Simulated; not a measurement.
# ZrK2B2O6, a composed functional: a self-consistent calculation at fixed positions

Program: an electronic-structure code (development build), plane waves with its own PAW datasets. The cell is a slab in vacuum. It was generated, and needn't be a real material.

## Input

Lengths are in Å, energies in eV and positions fractional. Keys for the starting density, mixing and convergence are left out.

```yaml
crystal:
  lattice:
    - [6.812539, 0.0, 0.0]
    - [-2.135429, 4.960134, 0.0]
    - [0.0, 0.0, 15.371518]
  atoms:
    - { symbol: Zr, position: [0.895774, 0.192645, 0.147856] }
    - { symbol: K, position: [0.486337, 0.489689, 0.208287] }
    - { symbol: K, position: [0.309981, 0.899255, 0.084234] }
    - { symbol: B, position: [0.025027, 0.75115, 0.266162] }
    - { symbol: B, position: [0.770528, 0.634038, 0.025175] }
    - { symbol: O, position: [0.057533, 0.546673, 0.218998] }
    - { symbol: O, position: [0.062503, 0.002656, 0.221438] }
    - { symbol: O, position: [0.170487, 0.339576, 0.060173] }
    - { symbol: O, position: [0.735902, 0.389239, 0.073109] }
    - { symbol: O, position: [0.737775, 0.840473, 0.071523] }
    - { symbol: O, position: [0.626179, 0.056666, 0.234728] }
kpoints:
  mp_grid: { grid: [3, 4, 1], shift: [0.0, 0.5, 0.0] }
magnetization:
  spin_polarized: false
scf:
  occupations: { method: fermi_dirac }
  lower_state_search: "off"
hamiltonian:
  pseudopotentials: { kind: paw }
  xc:
    exchange: { pbe: { weight: 1.0, kappa: 1.073, mu: 0.112 } }
    correlation: { pbe: { weight: 1.0, beta: 0.0683 } }
basis:
  ecutwfc: 420
```

## Result

- Free energy: -10791.3288 eV per cell, -981.0299 eV per atom (its zero depends on the PAW datasets)
- Energy extrapolated to zero smearing: -10791.2560 eV per cell
- Valence electrons: 72
- k-points at the start of the run: 6
- Spin: not polarised

Electrons near each atom are the smooth valence density's integral over a sphere (radii in Å: Zr 1.40, K 1.40, B 1.15, O 0.95). The spheres may overlap, only waves up to 11 Å⁻¹ are summed, and the values aren't ionic charges.

| Atom | Electrons |
|---|---|
| Zr 1 | 10.21 |
| K 2 | 7.83 |
| K 3 | 7.82 |
| B 4 | 3.67 |
| B 5 | 3.67 |
| O 6 | 5.76 |
| O 7 | 5.71 |
| O 8 | 5.45 |
| O 9 | 5.72 |
| O 10 | 5.75 |
| O 11 | 5.46 |

Long-wave Fourier components of the smooth valence density, as its integral over the cell times exp(-iG·r), in electrons:

| h k l | d, Å | Re | Im |
|---|---|---|---|
| 0 0 1 | 15.371 | 38.3 | -50.5 |
| 0 0 2 | 7.686 | -11.2 | -39.8 |
| 1 0 0 | 6.257 | 8.26 | 6.33 |
| 1 0 1 | 5.795 | 7.23 | -2.06 |
| 1 0 -1 | 5.795 | -0.02 | 11.0 |
| 0 0 3 | 5.124 | -13.8 | -5.31 |
| 0 1 0 | 4.960 | 1.77 | -5.38 |
| 1 -1 0 | 4.957 | -2.00 | 5.99 |
| 1 0 2 | 4.853 | 1.24 | -3.69 |
| 1 0 -2 | 4.853 | -7.29 | 5.57 |
| 0 1 1 | 4.721 | -4.39 | -5.78 |
| 0 1 -1 | 4.721 | 4.49 | -1.25 |
| 1 -1 1 | 4.717 | 4.35 | 6.29 |
| 1 -1 -1 | 4.717 | -5.08 | 1.69 |

This state isn't known to be the ground state.
